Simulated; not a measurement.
# GdSi2Os2, PBEsol: a self-consistent calculation at fixed positions

Program: an electronic-structure code (development build), plane waves with its own PAW datasets. The cell is a known structure type with other elements put in, at an estimated volume. It was generated, and needn't be a real material.

## Input

Lengths are in Å, energies in eV and positions fractional. Keys for the starting density, mixing and convergence are left out.

```yaml
crystal:
  lattice:
    - [0.0, 4.10991099, 0.0]
    - [4.10991099, 0.0, 0.0]
    - [2.05495599, 2.05495599, -4.88173967]
  atoms:
    - { symbol: Gd, position: [0.0, 0.0, 0.0], spin: 7, spin_axis: [-0.6796, 0.70966, -0.18581] }
    - { symbol: Si, position: [0.3697, 0.3697, 0.2606] }
    - { symbol: Si, position: [0.6303, 0.6303, 0.7394] }
    - { symbol: Os, position: [0.75, 0.25, 0.5], spin: 2, spin_axis: [0.19193, -0.94552, -0.26299] }
    - { symbol: Os, position: [0.25, 0.75, 0.5], spin: 2, spin_axis: [0.24158, 0.95161, 0.18994] }
kpoints:
  mp_grid: { grid: [5, 5, 4], shift: [0.0, 0.0, 0.5] }
magnetization:
  noncollinear: true
  spin_orbit: false
scf:
  occupations: { method: fermi_dirac }
hamiltonian:
  pseudopotentials: { kind: paw }
  xc: pbesol
basis:
  ecutwfc: 420
```

## Result

- Free energy: -32976.7358 eV per cell, -6595.3472 eV per atom (its zero depends on the PAW datasets)
- Energy extrapolated to zero smearing: -32976.6891 eV per cell
- Valence electrons: 58
- k-points at the start of the run: 50
- Spin: spinor wavefunctions
- Total spin moment of the cell: about (-4.8, 5.0, -1.3) μB

Electrons near each atom are the smooth valence density's integral over a sphere (radii in Å: Gd 1.40, Si 1.40, Os 1.40). The spheres may overlap, only waves up to 11 Å⁻¹ are summed, and the values aren't ionic charges. The spin moments are the program's own, under a smooth weight round each atom that overlaps its neighbours', so an atom can show some of a neighbour's spin and they needn't add up to the total.

| Atom | Electrons | Spin moment (x, y, z), μB |
|---|---|---|
| Gd 1 | 15.75 | -4.52, 4.72, -1.24 |
| Si 2 | 4.21 | 0.00, 0.00, 0.00 |
| Si 3 | 4.21 | 0.00, 0.00, 0.00 |
| Os 4 | 15.24 | 0.00, 0.00, 0.00 |
| Os 5 | 15.24 | 0.00, 0.00, 0.00 |

Long-wave Fourier components of the smooth valence density, as its integral over the cell times exp(-iG·r), in electrons:

| h k l | d, Å | Re | Im |
|---|---|---|---|
| 0 0 1 | 4.882 | -11.8 | 0.00 |
| 0 1 0 | 3.788 | 9.92 | 0.00 |
| 0 1 1 | 3.788 | 9.92 | 0.00 |
| 1 0 0 | 3.788 | 9.92 | 0.00 |
| 1 0 1 | 3.788 | 9.92 | 0.00 |
| 1 -1 0 | 2.906 | -5.53 | 0.00 |
| 1 1 1 | 2.906 | -5.53 | 0.00 |
| 0 1 2 | 2.551 | 9.87 | 0.00 |
| 0 1 -1 | 2.551 | 9.86 | 0.00 |
| 1 0 2 | 2.551 | 9.87 | 0.00 |
| 1 0 -1 | 2.551 | 9.86 | 0.00 |
| 1 -1 1 | 2.497 | 23.1 | 0.00 |
| 1 -1 -1 | 2.497 | 23.1 | 0.00 |
| 1 1 0 | 2.497 | 23.1 | 0.00 |

This state isn't known to be the ground state.
